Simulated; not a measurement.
# Ni3SbSe4, r2SCAN: a self-consistent calculation at fixed positions

Program: an electronic-structure code (development build), plane waves with its own PAW datasets. The cell is a known structure type with other elements put in, then strained and with its atoms displaced. It was generated, and needn't be a real material.

## Input

Lengths are in Å, energies in eV and positions fractional. Keys for the starting density, mixing and convergence are left out.

```yaml
crystal:
  lattice:
    - [0.00757, 5.521709, -0.003511]
    - [5.535194, 0.00757, -0.008543]
    - [2.779894, 2.768137, -5.555604]
  atoms:
    - { symbol: Ni, position: [0.489073, 0.502578, 0.995992] }
    - { symbol: Sb, position: [0.983616, 0.012827, 0.021127] }
    - { symbol: Se, position: [0.620945, 0.642098, 0.250405] }
    - { symbol: Se, position: [0.381602, 0.882375, 0.735443] }
    - { symbol: Se, position: [0.113148, 0.114271, 0.275803] }
    - { symbol: Se, position: [0.855618, 0.365409, 0.75878] }
    - { symbol: Ni, position: [0.72246, 0.255843, 0.516626] }
    - { symbol: Ni, position: [0.262505, 0.782911, 0.495495] }
kpoints:
  mp_grid: { grid: [4, 4, 3], shift: [0.5, 0.5, 0.5] }
magnetization:
  spin_polarized: false
scf:
  occupations: { method: fermi_dirac, width: 0.0534 }
  lower_state_search: "off"
hamiltonian:
  pseudopotentials: { kind: paw }
  xc: r2scan
basis:
  ecutwfc: 500
```

## Result

- Free energy: -45947.1335 eV per cell, -5743.3917 eV per atom (its zero depends on the PAW datasets)
- Energy extrapolated to zero smearing: -45947.0988 eV per cell
- Valence electrons: 133
- k-points at the start of the run: 24
- Spin: not polarised

Electrons near each atom are the smooth valence density's integral over a sphere (radii in Å: Ni 1.38, Sb 1.40, Se 1.40). The spheres may overlap, only waves up to 11 Å⁻¹ are summed, and the values aren't ionic charges.

| Atom | Electrons |
|---|---|
| Ni 1 | 17.54 |
| Sb 2 | 13.41 |
| Se 3 | 15.27 |
| Se 4 | 15.25 |
| Se 5 | 15.30 |
| Se 6 | 15.24 |
| Ni 7 | 17.67 |
| Ni 8 | 17.77 |

Long-wave Fourier components of the smooth valence density, as its integral over the cell times exp(-iG·r), in electrons:

| h k l | d, Å | Re | Im |
|---|---|---|---|
| 0 0 1 | 5.550 | -6.90 | 0.16 |
| 0 1 1 | 4.960 | -5.36 | -3.11 |
| 0 1 0 | 4.947 | 1.19 | -0.38 |
| 1 0 1 | 4.946 | -3.46 | -0.90 |
| 1 0 0 | 4.941 | -9.50 | 1.93 |
| 1 1 1 | 3.914 | -4.30 | 6.33 |
| 1 -1 0 | 3.904 | -4.49 | -0.97 |
| 1 1 2 | 3.203 | 51.8 | 39.9 |
| 1 -1 -1 | 3.195 | 46.3 | 54.2 |
| 1 1 0 | 3.194 | 52.3 | -45.9 |
| 1 -1 1 | 3.191 | 51.8 | -39.2 |
| 0 1 2 | 3.080 | -3.85 | -3.76 |
| 1 0 2 | 3.075 | -3.49 | -0.35 |
| 1 0 -1 | 3.072 | 0.71 | 5.79 |

This state isn't known to be the ground state.
